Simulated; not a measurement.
# V2H4, a composed functional: a self-consistent calculation at fixed positions

Program: an electronic-structure code (development build), plane waves with its own PAW datasets. The cell is strained, with displaced atoms. It was generated, and needn't be a real material.

## Input

Lengths are in Å, energies in eV and positions fractional. Keys for the starting density, mixing and convergence are left out.

```yaml
crystal:
  lattice:
    - [-2.12271, 4.250877, 2.138659]
    - [2.121987, 0.006444, 2.125048]
    - [2.124546, 2.124414, 0.003886]
  atoms:
    - { symbol: V, position: [0.978113, 0.946738, 0.048196], spin: 2.0 }
    - { symbol: V, position: [0.471767, 0.510312, 0.972613], spin: 2.0 }
    - { symbol: H, position: [0.113252, 0.413037, 0.233888] }
    - { symbol: H, position: [0.632253, 0.834202, 0.230776] }
    - { symbol: H, position: [0.350036, 0.129323, 0.725574] }
    - { symbol: H, position: [0.848965, 0.589219, 0.791666] }
kpoints:
  mp_grid: { grid: [4, 7, 7], shift: [0.5, 0.5, 0.5] }
magnetization:
  spin_polarized: true
scf:
  occupations: { method: fermi_dirac }
hamiltonian:
  pseudopotentials: { kind: paw }
  xc: { exchange: { pbe: 0.64, rpw86: 0.36 }, correlation: pbe }
basis:
  ecutwfc: 420
```

## Result

- Free energy: -5905.3584 eV per cell, -984.2264 eV per atom (its zero depends on the PAW datasets)
- Energy extrapolated to zero smearing: -5905.3055 eV per cell
- Valence electrons: 30
- k-points at the start of the run: 98
- Spin: collinear, with every site's spin moment under 0.01 μB

Electrons near each atom are the smooth valence density's integral over a sphere (radii in Å: V 1.40, H 0.66). The spheres may overlap, only waves up to 11 Å⁻¹ are summed, and the values aren't ionic charges.

| Atom | Electrons |
|---|---|
| V 1 | 12.64 |
| V 2 | 12.54 |
| H 3 | 0.79 |
| H 4 | 0.77 |
| H 5 | 0.77 |
| H 6 | 0.76 |

Long-wave Fourier components of the smooth valence density, as its integral over the cell times exp(-iG·r), in electrons:

| h k l | d, Å | Re | Im |
|---|---|---|---|
| 1 0 0 | 4.915 | 0.14 | -0.35 |
| 0 1 1 | 2.562 | 0.16 | -0.23 |
| 0 1 0 | 2.559 | -0.70 | 3.03 |
| 1 0 1 | 2.559 | 0.55 | -3.61 |
| 2 0 0 | 2.458 | 13.1 | 4.32 |
| 1 1 1 | 2.457 | 13.8 | 3.18 |
| 0 0 1 | 2.451 | 13.8 | -0.93 |
| 1 -1 0 | 2.447 | 13.8 | 0.27 |
| 1 1 0 | 2.127 | 9.61 | 3.22 |
| 1 -1 -1 | 2.123 | 10.2 | 1.06 |
| 2 0 1 | 2.123 | 9.48 | 2.52 |
| 2 1 1 | 1.954 | 0.40 | -0.92 |
| 1 0 -1 | 1.950 | -0.44 | 2.49 |
| 2 -1 0 | 1.946 | 0.15 | -2.40 |

This state isn't known to be the ground state.
